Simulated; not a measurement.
# Pd4As4S4, r2SCAN: a self-consistent calculation at fixed positions

Program: an electronic-structure code (development build), plane waves with its own PAW datasets. The cell is a known structure type with other elements put in, then strained and with its atoms displaced. It was generated, and needn't be a real material.

## Input

Lengths are in Å, energies in eV and positions fractional. Keys for the starting density, mixing and convergence are left out.

```yaml
crystal:
  lattice:
    - [5.905993, 0.008694, 0.197558]
    - [0.008694, 5.758107, -0.061168]
    - [0.197558, -0.061168, 5.634747]
  atoms:
    - { symbol: Pd, position: [0.947832, 0.029072, 0.998038] }
    - { symbol: Pd, position: [0.472542, 0.958798, 0.551957] }
    - { symbol: Pd, position: [0.454136, 0.540819, 0.04115] }
    - { symbol: Pd, position: [0.061251, 0.531689, 0.500731] }
    - { symbol: As, position: [0.651239, 0.684537, 0.669749] }
    - { symbol: As, position: [0.851567, 0.38648, 0.127777] }
    - { symbol: As, position: [0.12641, 0.952575, 0.371364] }
    - { symbol: As, position: [0.371143, 0.14406, 0.924489] }
    - { symbol: S, position: [0.354605, 0.389451, 0.389733] }
    - { symbol: S, position: [0.106172, 0.595624, 0.894369] }
    - { symbol: S, position: [0.884469, 0.099247, 0.673659] }
    - { symbol: S, position: [0.597711, 0.861433, 0.188656] }
kpoints:
  mp_grid: { grid: [3, 3, 3], shift: [0.5, 0.5, 0.5] }
magnetization:
  spin_polarized: false
scf:
  occupations: { method: fermi_dirac }
  lower_state_search: "off"
hamiltonian:
  pseudopotentials: { kind: paw }
  xc: r2scan
basis:
  ecutwfc: 500
```

## Result

- Free energy: -51021.0371 eV per cell, -4251.7531 eV per atom (its zero depends on the PAW datasets)
- Energy extrapolated to zero smearing: -51020.9521 eV per cell
- Valence electrons: 156
- k-points at the start of the run: 14
- Spin: not polarised

Electrons near each atom are the smooth valence density's integral over a sphere (radii in Å: Pd 1.40, As 1.40, S 1.32). The spheres may overlap, only waves up to 11 Å⁻¹ are summed, and the values aren't ionic charges.

| Atom | Electrons |
|---|---|
| Pd 1 | 18.15 |
| Pd 2 | 18.13 |
| Pd 3 | 17.98 |
| Pd 4 | 17.91 |
| As 5 | 14.55 |
| As 6 | 14.32 |
| As 7 | 14.30 |
| As 8 | 14.14 |
| S 9 | 5.96 |
| S 10 | 5.61 |
| S 11 | 5.99 |
| S 12 | 5.70 |

Long-wave Fourier components of the smooth valence density, as its integral over the cell times exp(-iG·r), in electrons:

| h k l | d, Å | Re | Im |
|---|---|---|---|
| 1 0 0 | 5.895 | -0.28 | -6.55 |
| 0 1 0 | 5.757 | 4.83 | 5.78 |
| 0 0 1 | 5.624 | 5.28 | -0.44 |
| 1 0 1 | 4.216 | -7.52 | -4.26 |
| 1 1 0 | 4.127 | -4.22 | -15.2 |
| 1 -1 0 | 4.111 | 4.00 | 4.27 |
| 0 1 -1 | 4.067 | 2.40 | -26.6 |
| 0 1 1 | 3.980 | -10.9 | -14.9 |
| 1 0 -1 | 3.937 | 1.94 | 21.1 |
| 1 -1 1 | 3.423 | 22.5 | 7.11 |
| 1 1 1 | 3.380 | 27.3 | -17.7 |
| 1 1 -1 | 3.277 | 32.4 | 19.8 |
| 1 -1 -1 | 3.223 | 29.5 | -1.31 |
| 2 0 0 | 2.948 | 32.1 | 9.31 |

This state isn't known to be the ground state.
